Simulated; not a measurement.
# CrMnZn, PBE: a self-consistent calculation at fixed positions

Program: an electronic-structure code (development build), plane waves with its own PAW datasets. The cell is a known structure type with other elements put in, at an estimated volume. It was generated, and needn't be a real material.

## Input

Lengths are in Å, energies in eV and positions fractional. Keys for the starting density, mixing and convergence are left out.

```yaml
crystal:
  lattice:
    - [2.61494442, 0.0, 0.0]
    - [-1.30747221, 2.2646083, 0.0]
    - [0.0, 0.0, 6.40514946]
  atoms:
    - { symbol: Cr, position: [0.0, 0.0, 0.0], spin: 2.29, spin_axis: [0.0, 0.0, 1.0] }
    - { symbol: Mn, position: [0.333333333, 0.666666667, 0.333333333], spin: 3.44, spin_axis: [1.0, 0.0, 0.0] }
    - { symbol: Zn, position: [0.666666667, 0.333333333, 0.666666667] }
kpoints:
  mp_grid: { grid: [8, 8, 3], shift: [0.0, 0.0, 0.0] }
magnetization:
  noncollinear: true
  spin_orbit: false
scf:
  occupations: { method: fermi_dirac }
hamiltonian:
  pseudopotentials: { kind: paw }
  xc: pbe
basis:
  ecutwfc: 420
```

## Result

The moments were held by a constraint that the input above leaves out: spin_locking {"lock_directions": true}.

- Free energy: -10594.8403 eV per cell, -3531.6134 eV per atom (its zero depends on the PAW datasets)
- Energy extrapolated to zero smearing: -10594.7829 eV per cell
- Valence electrons: 41
- k-points at the start of the run: 25
- Spin: spinor wavefunctions
- Total spin moment of the cell: about (1.6, 0.0, 0.0) μB

Electrons near each atom are the smooth valence density's integral over a sphere (radii in Å: Cr 1.40, Mn 1.40, Zn 1.40). The spheres may overlap, only waves up to 11 Å⁻¹ are summed, and the values aren't ionic charges. The spin moments are the program's own, under a smooth weight round each atom that overlaps its neighbours', so an atom can show some of a neighbour's spin and they needn't add up to the total.

| Atom | Electrons | Spin moment (x, y, z), μB |
|---|---|---|
| Cr 1 | 13.62 | 0.01, 0.00, 0.00 |
| Mn 2 | 14.72 | 1.46, 0.00, 0.00 |
| Zn 3 | 11.71 | 0.00, 0.00, 0.00 |

Long-wave Fourier components of the smooth valence density, as its integral over the cell times exp(-iG·r), in electrons:

| h k l | d, Å | Re | Im |
|---|---|---|---|
| 0 0 1 | 6.405 | 0.36 | -2.41 |
| 0 0 2 | 3.203 | 0.02 | 1.82 |
| 0 1 0 | 2.265 | -0.28 | 1.18 |
| 1 0 0 | 2.265 | -0.28 | -1.18 |
| 1 -1 0 | 2.265 | -0.28 | 1.18 |
| 0 1 1 | 2.135 | 21.6 | 0.00 |
| 0 1 -1 | 2.135 | -0.33 | -1.05 |
| 1 0 1 | 2.135 | -0.33 | 1.05 |
| 1 0 -1 | 2.135 | 21.6 | 0.00 |
| 1 -1 1 | 2.135 | 21.6 | 0.00 |
| 1 -1 -1 | 2.135 | -0.33 | -1.05 |
| 0 0 3 | 2.135 | 21.7 | 0.01 |
| 0 1 2 | 1.849 | -0.37 | -0.82 |
| 0 1 -2 | 1.849 | 18.7 | 0.00 |
